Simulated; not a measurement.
# Ba3In2O6, PBE with spin-orbit coupling: a self-consistent calculation at fixed positions

Program: an electronic-structure code (development build), plane waves with its own PAW datasets. The cell is strained, with displaced atoms. It was generated, and needn't be a real material.

## Input

Lengths are in Å, energies in eV and positions fractional. Keys for the starting density, mixing and convergence are left out.

```yaml
crystal:
  lattice:
    - [-0.035314, 4.306602, 0.091183]
    - [4.148146, -0.035314, 0.042557]
    - [1.946109, 1.899302, -10.866801]
  atoms:
    - { symbol: Ba, position: [0.50369, 0.48691, 0.003204] }
    - { symbol: Ba, position: [0.322887, 0.317955, 0.372704] }
    - { symbol: Ba, position: [0.665267, 0.682169, 0.63556] }
    - { symbol: In, position: [0.126777, 0.107701, 0.792292] }
    - { symbol: In, position: [0.879441, 0.895903, 0.205127] }
    - { symbol: O, position: [0.584669, 0.094958, 0.835124] }
    - { symbol: O, position: [0.091365, 0.586893, 0.835349] }
    - { symbol: O, position: [0.418634, 0.922097, 0.168615] }
    - { symbol: O, position: [0.914261, 0.421687, 0.162746] }
    - { symbol: O, position: [0.194008, 0.192802, 0.604128] }
    - { symbol: O, position: [0.807318, 0.818939, 0.406929] }
kpoints:
  mp_grid: { grid: [4, 5, 2], shift: [0.0, 0.5, 0.0] }
magnetization:
  noncollinear: true
  spin_orbit: true
scf:
  occupations: { method: fermi_dirac }
hamiltonian:
  pseudopotentials: { kind: paw_fr }
  xc: pbe
basis:
  ecutwfc: 420
```

## Result

- Free energy: -32475.4124 eV per cell, -2952.3102 eV per atom (its zero depends on the PAW datasets)
- Energy extrapolated to zero smearing: -32475.4120 eV per cell
- Valence electrons: 92
- k-points at the start of the run: 22
- Spin: spinor wavefunctions, with every site's spin moment under 0.01 μB

Electrons near each atom are the smooth valence density's integral over a sphere (radii in Å: Ba 1.40, In 1.40, O 0.95). The spheres may overlap, only waves up to 11 Å⁻¹ are summed, and the values aren't ionic charges.

| Atom | Electrons |
|---|---|
| Ba 1 | 7.42 |
| Ba 2 | 7.37 |
| Ba 3 | 7.39 |
| In 4 | 11.75 |
| In 5 | 11.65 |
| O 6 | 5.63 |
| O 7 | 5.64 |
| O 8 | 5.63 |
| O 9 | 5.65 |
| O 10 | 5.62 |
| O 11 | 5.57 |

Long-wave Fourier components of the smooth valence density, as its integral over the cell times exp(-iG·r), in electrons:

| h k l | d, Å | Re | Im |
|---|---|---|---|
| 0 0 1 | 10.924 | 5.84 | 0.51 |
| 0 0 2 | 5.462 | -19.6 | -0.68 |
| 1 0 0 | 4.257 | 5.99 | -0.41 |
| 1 0 1 | 4.188 | 10.1 | 0.00 |
| 0 1 0 | 4.090 | 8.59 | -0.99 |
| 0 1 1 | 4.059 | 7.61 | -0.85 |
| 1 0 -1 | 3.777 | -12.8 | 0.58 |
| 0 0 3 | 3.642 | -18.1 | -1.27 |
| 1 0 2 | 3.637 | -7.57 | 0.77 |
| 0 1 -1 | 3.637 | -11.6 | -0.09 |
| 0 1 2 | 3.572 | -9.75 | 0.14 |
| 1 0 -2 | 3.134 | -15.7 | 0.87 |
| 0 1 -2 | 3.040 | -15.9 | -0.11 |
| 1 -1 0 | 3.012 | 16.2 | -0.41 |

This state isn't known to be the ground state.
